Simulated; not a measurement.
# NaO2Fe, HSE06: a self-consistent calculation at fixed positions

Program: an electronic-structure code (development build), plane waves with its own PAW datasets. The cell is a known structure type with other elements put in, at an estimated volume. It was generated, and needn't be a real material.

## Input

Lengths are in Å, energies in eV and positions fractional. Keys for the starting density, mixing and convergence are left out.

```yaml
crystal:
  lattice:
    - [3.03734974, 0.0, 0.0]
    - [-1.51867487, 2.63042499, 0.0]
    - [0.0, -1.75361369, 5.07597584]
  atoms:
    - { symbol: Na, position: [0.0, 0.0, 0.0], spin: 0.0 }
    - { symbol: O, position: [0.234, 0.468, 0.702], spin: 0.0 }
    - { symbol: O, position: [0.766, 0.532, 0.298], spin: 0.0 }
    - { symbol: Fe, position: [0.5, 0.0, 0.5], spin: 4.0 }
kpoints:
  mp_grid: { grid: [7, 7, 4], shift: [0, 0, 0] }
magnetization:
  spin_polarized: true
scf:
  occupations: { method: fermi_dirac }
hamiltonian:
  pseudopotentials: { kind: paw }
  xc: hse06
basis:
  ecutwfc: 420
```

## Result

- Free energy: -7101.8468 eV per cell, -1775.4617 eV per atom (its zero depends on the PAW datasets)
- Energy extrapolated to zero smearing: -7101.8468 eV per cell
- Valence electrons: 37
- k-points at the start of the run: 60
- Spin: collinear
- Total spin moment of the cell: about 5.0 μB

Electrons near each atom are the smooth valence density's integral over a sphere (radii in Å: Na 1.40, O 0.95, Fe 1.40). The spheres may overlap, only waves up to 11 Å⁻¹ are summed, and the values aren't ionic charges. The spin moments are the program's own, from other spheres that don't overlap.

| Atom | Electrons | Spin moment, μB |
|---|---|---|
| Na 1 | 8.65 | 0.01 |
| O 2 | 5.78 | 0.32 |
| O 3 | 5.78 | 0.32 |
| Fe 4 | 15.76 | 4.05 |

Long-wave Fourier components of the smooth valence density, as its integral over the cell times exp(-iG·r), in electrons:

| h k l | d, Å | Re | Im |
|---|---|---|---|
| 0 0 1 | 5.076 | -9.12 | 0.00 |
| 0 1 -1 | 2.592 | -3.11 | 0.00 |
| 1 0 0 | 2.592 | -3.11 | 0.00 |
| 1 -1 0 | 2.592 | -3.11 | 0.00 |
| 0 0 2 | 2.538 | 9.65 | 0.00 |
| 0 1 0 | 2.486 | 8.32 | 0.00 |
| 1 0 -1 | 2.486 | 8.32 | 0.00 |
| 1 -1 1 | 2.486 | 8.32 | 0.00 |
| 0 1 -2 | 2.164 | 20.8 | 0.00 |
| 1 0 1 | 2.164 | 20.8 | 0.00 |
| 1 -1 -1 | 2.164 | 20.8 | 0.00 |
| 0 1 1 | 1.991 | -0.10 | 0.00 |
| 1 0 -2 | 1.991 | -0.10 | 0.00 |
| 1 -1 2 | 1.991 | -0.10 | 0.00 |

This state isn't known to be the ground state. A hybrid can settle in a wrong state on a partly filled d or f shell, so these values are doubtful.
